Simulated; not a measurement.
# F4P2N2, PBEsol: a self-consistent calculation at fixed positions

Program: an electronic-structure code (development build), plane waves with its own PAW datasets. The cell is strained, with displaced atoms. It was generated, and needn't be a real material.

## Input

Lengths are in Å, energies in eV and positions fractional. Keys for the starting density, mixing and convergence are left out.

```yaml
crystal:
  lattice:
    - [4.448512, 2.764696, -0.052934]
    - [4.38044, -2.654743, 0.032421]
    - [0.011472, 0.077105, -5.069486]
  atoms:
    - { symbol: F, position: [0.406757, 0.830347, 0.928652] }
    - { symbol: F, position: [0.600256, 0.201003, 0.42954] }
    - { symbol: F, position: [0.181165, 0.5565, 0.9291] }
    - { symbol: F, position: [0.882369, 0.398112, 0.399159] }
    - { symbol: P, position: [0.140093, 0.863791, 0.020305] }
    - { symbol: P, position: [0.889794, 0.144725, 0.519443] }
    - { symbol: "N", position: [0.912454, 0.115654, 0.791392] }
    - { symbol: "N", position: [0.08925, 0.896613, 0.297346] }
kpoints:
  mp_grid: { grid: [4, 4, 4], shift: [0.0, 0.5, 0.5] }
magnetization:
  spin_polarized: false
scf:
  occupations: { method: fermi_dirac }
  lower_state_search: "off"
hamiltonian:
  pseudopotentials: { kind: paw }
  xc: pbesol
basis:
  ecutwfc: 420
```

## Result

- Free energy: -5438.9933 eV per cell, -679.8742 eV per atom (its zero depends on the PAW datasets)
- Energy extrapolated to zero smearing: -5438.9933 eV per cell
- Valence electrons: 48
- k-points at the start of the run: 32
- Spin: not polarised

Electrons near each atom are the smooth valence density's integral over a sphere (radii in Å: F 0.96, P 1.39, N 1.02). The spheres may overlap, only waves up to 11 Å⁻¹ are summed, and the values aren't ionic charges.

| Atom | Electrons |
|---|---|
| F 1 | 6.97 |
| F 2 | 6.90 |
| F 3 | 6.83 |
| F 4 | 6.96 |
| P 5 | 10.42 |
| P 6 | 11.12 |
| N 7 | 5.48 |
| N 8 | 5.57 |

Long-wave Fourier components of the smooth valence density, as its integral over the cell times exp(-iG·r), in electrons:

| h k l | d, Å | Re | Im |
|---|---|---|---|
| 0 0 1 | 5.068 | 0.40 | -1.00 |
| 1 0 0 | 4.669 | 8.59 | -1.66 |
| 0 1 0 | 4.566 | 4.40 | -2.47 |
| 1 1 0 | 4.413 | 14.9 | -1.14 |
| 1 0 1 | 3.484 | 1.28 | -17.0 |
| 0 1 -1 | 3.433 | 1.87 | 15.0 |
| 1 0 -1 | 3.385 | -4.74 | -13.7 |
| 0 1 1 | 3.353 | -2.56 | 16.1 |
| 1 1 1 | 3.335 | -0.83 | -0.47 |
| 1 1 -1 | 3.322 | -0.90 | -0.13 |
| 1 -1 0 | 2.708 | -15.6 | 2.52 |
| 2 1 0 | 2.613 | 7.19 | -1.51 |
| 1 2 0 | 2.559 | 11.3 | -2.96 |
| 0 0 2 | 2.534 | 7.23 | 18.7 |

This state isn't known to be the ground state.
